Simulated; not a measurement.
# K2H2Bi4, PBE: a self-consistent calculation at fixed positions

Program: an electronic-structure code (development build), plane waves with its own PAW datasets. The cell is a known structure type with other elements put in, at an estimated volume. It was generated, and needn't be a real material.

## Input

Lengths are in Å, energies in eV and positions fractional. Keys for the starting density, mixing and convergence are left out.

```yaml
crystal:
  lattice:
    - [-3.320189, 3.320189, 3.987741]
    - [3.320189, -3.320189, 3.987741]
    - [3.320189, 3.320189, -3.987741]
  atoms:
    - { symbol: K, position: [0.0, 0.0, 0.0] }
    - { symbol: K, position: [0.5, 0.5, 0.0] }
    - { symbol: H, position: [0.5, 0.0, 0.5] }
    - { symbol: H, position: [0.0, 0.5, 0.5] }
    - { symbol: Bi, position: [0.6408, 0.1408, 0.7816] }
    - { symbol: Bi, position: [0.1408, 0.3592, 0.5] }
    - { symbol: Bi, position: [0.3592, 0.8592, 0.2184] }
    - { symbol: Bi, position: [0.8592, 0.6408, 0.5] }
kpoints:
  mp_grid: { grid: [4, 4, 4], shift: [0.0, 0.0, 0.0] }
magnetization:
  spin_polarized: false
scf:
  occupations: { method: methfessel_paxton, width: 0.0251 }
  lower_state_search: "off"
hamiltonian:
  pseudopotentials: { kind: paw }
  xc: pbe
basis:
  ecutwfc: 420
```

## Result

- Free energy: -52662.9169 eV per cell, -6582.8646 eV per atom (its zero depends on the PAW datasets)
- Energy extrapolated to zero smearing: -52662.9167 eV per cell
- Valence electrons: 80
- k-points at the start of the run: 13
- Spin: not polarised

Electrons near each atom are the smooth valence density's integral over a sphere (radii in Å: K 1.40, H 0.66, Bi 1.40). The spheres may overlap, only waves up to 11 Å⁻¹ are summed, and the values aren't ionic charges.

| Atom | Electrons |
|---|---|
| K 1 | 8.50 |
| K 2 | 8.50 |
| H 3 | 1.43 |
| H 4 | 1.43 |
| Bi 5 | 13.58 |
| Bi 6 | 13.58 |
| Bi 7 | 13.58 |
| Bi 8 | 13.58 |

Long-wave Fourier components of the smooth valence density, as its integral over the cell times exp(-iG·r), in electrons:

| h k l | d, Å | Re | Im |
|---|---|---|---|
| 0 0 1 | 4.696 | -6.22 | 0.00 |
| 1 -1 0 | 4.696 | -6.22 | 0.00 |
| 1 1 -1 | 3.988 | 54.4 | 0.00 |
| 1 -1 1 | 3.320 | 5.09 | 0.00 |
| 1 -1 -1 | 3.320 | 5.09 | 0.00 |
| 0 2 -1 | 3.039 | -3.84 | 0.00 |
| 1 1 0 | 3.039 | -3.84 | 0.00 |
| 1 1 -2 | 3.039 | -3.84 | 0.00 |
| 2 0 -1 | 3.039 | -3.84 | 0.00 |
| 0 1 1 | 2.783 | 22.1 | 0.00 |
| 0 1 -2 | 2.783 | -22.1 | 0.00 |
| 1 0 1 | 2.783 | -22.1 | 0.00 |
| 1 0 -2 | 2.783 | 22.1 | 0.00 |
| 1 -2 0 | 2.783 | -22.1 | 0.00 |

This state isn't known to be the ground state.
